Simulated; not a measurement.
# SnMg2, a composed functional: a self-consistent calculation at fixed positions

Program: an electronic-structure code (development build), plane waves with its own PAW datasets. The cell is disordered. It was generated, and needn't be a real material.

## Input

Lengths are in Å, energies in eV and positions fractional. Keys for the starting density, mixing and convergence are left out.

```yaml
crystal:
  lattice:
    - [4.526322, -0.226141, 0.082716]
    - [-0.562207, 3.858961, -1.843884]
    - [-0.107343, 0.769004, 4.50527]
  atoms:
    - { symbol: Sn, position: [0.07276, 0.373, 0.76013] }
    - { symbol: Mg, position: [0.40029, 0.707351, 0.38438] }
    - { symbol: Mg, position: [0.557942, 0.107405, 0.009204] }
kpoints:
  mp_grid: { grid: [4, 5, 4], shift: [0.0, 0.5, 0.0] }
magnetization:
  spin_polarized: false
scf:
  occupations: { method: fermi_dirac }
  lower_state_search: "off"
hamiltonian:
  pseudopotentials: { kind: paw }
  xc: { exchange: { pbe: 0.42, rpbe: 0.58 }, correlation: pbe }
basis:
  ecutwfc: 420
```

## Result

- Free energy: -9879.0995 eV per cell, -3293.0332 eV per atom (its zero depends on the PAW datasets)
- Energy extrapolated to zero smearing: -9879.0608 eV per cell
- Valence electrons: 34
- k-points at the start of the run: 42
- Spin: not polarised

Electrons near each atom are the smooth valence density's integral over a sphere (radii in Å: Sn 1.40, Mg 1.40). The spheres may overlap, only waves up to 11 Å⁻¹ are summed, and the values aren't ionic charges.

| Atom | Electrons |
|---|---|
| Sn 1 | 12.20 |
| Mg 2 | 8.89 |
| Mg 3 | 8.89 |

Long-wave Fourier components of the smooth valence density, as its integral over the cell times exp(-iG·r), in electrons:

| h k l | d, Å | Re | Im |
|---|---|---|---|
| 1 0 0 | 4.447 | -4.76 | -6.63 |
| 0 0 1 | 4.395 | 2.74 | 4.66 |
| 0 1 0 | 4.078 | -2.99 | -4.58 |
| 0 1 -1 | 3.509 | -4.19 | -5.09 |
| 1 -1 0 | 3.345 | -12.4 | 13.1 |
| 1 0 -1 | 3.235 | -3.01 | -6.49 |
| 1 0 1 | 3.027 | -0.89 | 16.9 |
| 1 -1 1 | 2.920 | -8.20 | -7.00 |
| 1 1 0 | 2.752 | -5.18 | -0.88 |
| 0 1 1 | 2.648 | 15.4 | -13.4 |
| 1 1 -1 | 2.614 | -7.51 | 18.4 |
| 1 -1 -1 | 2.462 | -2.09 | -5.80 |
| 2 0 0 | 2.223 | 10.1 | -2.85 |
| 0 1 -2 | 2.204 | 14.2 | 3.67 |

This state isn't known to be the ground state.
